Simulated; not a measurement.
# Te8Nb6, PBE: a self-consistent calculation at fixed positions

Program: an electronic-structure code (development build), plane waves with its own PAW datasets. The cell is strained, with displaced atoms. It was generated, and needn't be a real material.

## Input

Lengths are in Å, energies in eV and positions fractional. Keys for the starting density, mixing and convergence are left out.

```yaml
crystal:
  lattice:
    - [10.852912, 0.012427, -0.020991]
    - [-5.415694, 9.30205, 0.023722]
    - [-0.007174, 0.005219, 3.688348]
  atoms:
    - { symbol: Te, position: [0.333803, 0.279771, 0.272769] }
    - { symbol: Te, position: [0.066183, 0.334875, 0.725101] }
    - { symbol: Te, position: [0.718683, 0.06568, 0.261027] }
    - { symbol: Te, position: [0.660359, 0.728085, 0.75325] }
    - { symbol: Te, position: [0.935177, 0.664774, 0.233456] }
    - { symbol: Te, position: [0.279527, 0.944043, 0.75682] }
    - { symbol: Nb, position: [0.502552, 0.122532, 0.257949] }
    - { symbol: Nb, position: [0.376401, 0.479869, 0.719223] }
    - { symbol: Nb, position: [0.885968, 0.387416, 0.245813] }
    - { symbol: Nb, position: [0.51167, 0.902777, 0.768674] }
    - { symbol: Nb, position: [0.631236, 0.516223, 0.24305] }
    - { symbol: Nb, position: [0.102472, 0.606826, 0.754049] }
    - { symbol: Te, position: [0.67502, 0.340926, 0.746531] }
    - { symbol: Te, position: [0.329939, 0.671351, 0.243773] }
kpoints:
  mp_grid: { grid: [2, 2, 5], shift: [0.0, 0.0, 0.5] }
magnetization:
  spin_polarized: false
scf:
  occupations: { method: fermi_dirac }
  lower_state_search: "off"
hamiltonian:
  pseudopotentials: { kind: paw }
  xc: pbe
basis:
  ecutwfc: 420
```

## Result

- Free energy: -83159.0952 eV per cell, -5939.9354 eV per atom (its zero depends on the PAW datasets)
- Energy extrapolated to zero smearing: -83158.9757 eV per cell
- Valence electrons: 206
- k-points at the start of the run: 12
- Spin: not polarised

Electrons near each atom are the smooth valence density's integral over a sphere (radii in Å: Te 1.40, Nb 1.40). The spheres may overlap, only waves up to 11 Å⁻¹ are summed, and the values aren't ionic charges.

| Atom | Electrons |
|---|---|
| Te 1 | 14.26 |
| Te 2 | 14.19 |
| Te 3 | 14.28 |
| Te 4 | 14.18 |
| Te 5 | 14.22 |
| Te 6 | 14.18 |
| Nb 7 | 11.34 |
| Nb 8 | 11.33 |
| Nb 9 | 11.34 |
| Nb 10 | 11.34 |
| Nb 11 | 11.29 |
| Nb 12 | 11.30 |
| Te 13 | 14.38 |
| Te 14 | 14.27 |

Long-wave Fourier components of the smooth valence density, as its integral over the cell times exp(-iG·r), in electrons:

| h k l | d, Å | Re | Im |
|---|---|---|---|
| 1 0 0 | 9.385 | -29.8 | 1.94 |
| 1 -1 0 | 9.367 | -31.4 | -1.48 |
| 0 1 0 | 9.308 | -31.4 | -2.26 |
| 2 -1 0 | 5.426 | -9.22 | -2.91 |
| 1 1 0 | 5.392 | -18.1 | 0.30 |
| 1 -2 0 | 5.382 | -15.4 | 1.16 |
| 2 0 0 | 4.693 | -8.91 | -1.78 |
| 2 -2 0 | 4.683 | -1.90 | 1.15 |
| 0 2 0 | 4.654 | -3.31 | 0.97 |
| 0 0 1 | 3.688 | -2.26 | -0.15 |
| 3 -1 0 | 3.553 | -4.88 | 1.75 |
| 3 -2 0 | 3.550 | -13.6 | -0.57 |
| 2 1 0 | 3.537 | -8.95 | -0.18 |
| 2 -3 0 | 3.529 | -10.5 | -0.95 |

This state isn't known to be the ground state.
